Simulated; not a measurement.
# Sr3As3Na3, PBE: a self-consistent calculation at fixed positions

Program: an electronic-structure code (development build), plane waves with its own PAW datasets. The cell is strained, with displaced atoms. It was generated, and needn't be a real material.

## Input

Lengths are in Å, energies in eV and positions fractional. Keys for the starting density, mixing and convergence are left out.

```yaml
crystal:
  lattice:
    - [3.970601, 7.062189, 0.412487]
    - [-4.012756, 7.086527, 0.296679]
    - [0.067822, 0.239784, 4.662248]
  atoms:
    - { symbol: Sr, position: [0.61323, 0.385022, 0.500545] }
    - { symbol: Sr, position: [0.402858, 0.02234, 0.502723] }
    - { symbol: Sr, position: [0.013078, 0.56311, 0.498155] }
    - { symbol: As, position: [0.998134, 0.000595, 0.476874] }
    - { symbol: As, position: [0.354798, 0.313564, 0.969123] }
    - { symbol: As, position: [0.672062, 0.676751, 0.991954] }
    - { symbol: Na, position: [0.254982, 0.747285, 0.005045] }
    - { symbol: Na, position: [0.763154, 0.998661, 0.986721] }
    - { symbol: Na, position: [0.011285, 0.224497, 0.010402] }
kpoints:
  mp_grid: { grid: [3, 3, 4], shift: [0.5, 0.5, 0.5] }
magnetization:
  spin_polarized: false
scf:
  occupations: { method: gaussian, width: 0.0467 }
  lower_state_search: "off"
hamiltonian:
  pseudopotentials: { kind: paw }
  xc: pbe
basis:
  ecutwfc: 420
```

## Result

- Free energy: -29667.6558 eV per cell, -3296.4062 eV per atom (its zero depends on the PAW datasets)
- Energy extrapolated to zero smearing: -29667.6558 eV per cell
- Valence electrons: 102
- k-points at the start of the run: 18
- Spin: not polarised

Electrons near each atom are the smooth valence density's integral over a sphere (radii in Å: Sr 1.40, As 1.40, Na 1.40). The spheres may overlap, only waves up to 11 Å⁻¹ are summed, and the values aren't ionic charges.

| Atom | Electrons |
|---|---|
| Sr 1 | 8.02 |
| Sr 2 | 8.00 |
| Sr 3 | 7.98 |
| As 4 | 14.01 |
| As 5 | 14.03 |
| As 6 | 13.94 |
| Na 7 | 8.29 |
| Na 8 | 8.35 |
| Na 9 | 8.35 |

Long-wave Fourier components of the smooth valence density, as the integral over the cell of the density times exp(-iG·r), in electrons:

| h k l | d, Å | Re | Im |
|---|---|---|---|
| 1 1 0 | 7.047 | 2.17 | 0.94 |
| 0 1 0 | 6.969 | 6.17 | -3.64 |
| 1 0 0 | 6.920 | 2.73 | 0.86 |
| 0 0 1 | 4.643 | 15.2 | 1.22 |
| 1 1 1 | 4.071 | -13.9 | -3.27 |
| 1 2 0 | 4.063 | 22.8 | 1.53 |
| 2 1 0 | 4.034 | 21.4 | -4.00 |
| 1 0 1 | 3.998 | -12.9 | -3.48 |
| 1 -1 0 | 3.990 | 21.1 | 0.23 |
| 0 1 1 | 3.908 | -7.70 | 0.39 |
| 0 1 -1 | 3.821 | -10.3 | 4.69 |
| 1 0 -1 | 3.728 | -13.2 | 4.40 |
| 1 1 -1 | 3.708 | -8.27 | 3.55 |
| 2 2 0 | 3.523 | 6.76 | 0.80 |

This state isn't known to be the ground state.
